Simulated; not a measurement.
# Hg2Tb2, PBE: a self-consistent calculation at fixed positions

Program: an electronic-structure code (development build), plane waves with its own PAW datasets. The cell is strained, with displaced atoms. It was generated, and needn't be a real material.

## Input

Lengths are in Å, energies in eV and positions fractional. Keys for the starting density, mixing and convergence are left out.

```yaml
crystal:
  lattice:
    - [3.683371, 0.02149, -3.66907]
    - [-0.000843, 3.700444, -0.022332]
    - [3.660344, -0.023175, 3.646043]
  atoms:
    - { symbol: Hg, position: [0.950725, 0.029987, 0.040656] }
    - { symbol: Hg, position: [0.467494, 0.025112, 0.452464] }
    - { symbol: Tb, position: [0.980022, 0.414505, 0.53928] }
    - { symbol: Tb, position: [0.562906, 0.491198, 0.014543] }
kpoints:
  mp_grid: { grid: [4, 5, 4], shift: [0.5, 0.5, 0.5] }
magnetization:
  spin_polarized: false
scf:
  occupations: { method: fermi_dirac }
  lower_state_search: "off"
hamiltonian:
  pseudopotentials: { kind: paw }
  xc: pbe
basis:
  ecutwfc: 420
```

## Result

- Free energy: -47505.3800 eV per cell, -11876.3450 eV per atom (its zero depends on the PAW datasets)
- Energy extrapolated to zero smearing: -47504.5716 eV per cell
- Valence electrons: 78
- k-points at the start of the run: 40
- Spin: not polarised

Electrons near each atom are the smooth valence density's integral over a sphere (radii in Å: Hg 1.40, Tb 1.40). The spheres may overlap, only waves up to 11 Å⁻¹ are summed, and the values aren't ionic charges.

| Atom | Electrons |
|---|---|
| Hg 1 | 18.83 |
| Hg 2 | 18.73 |
| Tb 3 | 16.94 |
| Tb 4 | 17.03 |

Long-wave Fourier components of the smooth valence density, as its integral over the cell times exp(-iG·r), in electrons:

| h k l | d, Å | Re | Im |
|---|---|---|---|
| 1 0 0 | 5.199 | 0.63 | 9.75 |
| 0 0 1 | 5.166 | 0.61 | -6.85 |
| 0 1 0 | 3.700 | 3.74 | -12.7 |
| 1 0 1 | 3.672 | 2.10 | 15.7 |
| 1 0 -1 | 3.657 | 1.49 | 5.53 |
| 1 1 0 | 3.026 | 1.73 | -10.2 |
| 0 1 -1 | 3.021 | -2.03 | 12.9 |
| 1 -1 0 | 3.003 | -0.93 | 1.15 |
| 0 1 1 | 2.996 | -1.59 | -3.30 |
| 1 1 -1 | 2.617 | 37.2 | 6.93 |
| 1 -1 1 | 2.607 | 36.2 | -2.36 |
| 1 1 1 | 2.606 | 40.0 | 2.09 |
| 2 0 0 | 2.599 | 36.1 | 5.87 |
| 1 -1 -1 | 2.586 | 38.4 | 2.78 |

This state isn't known to be the ground state.
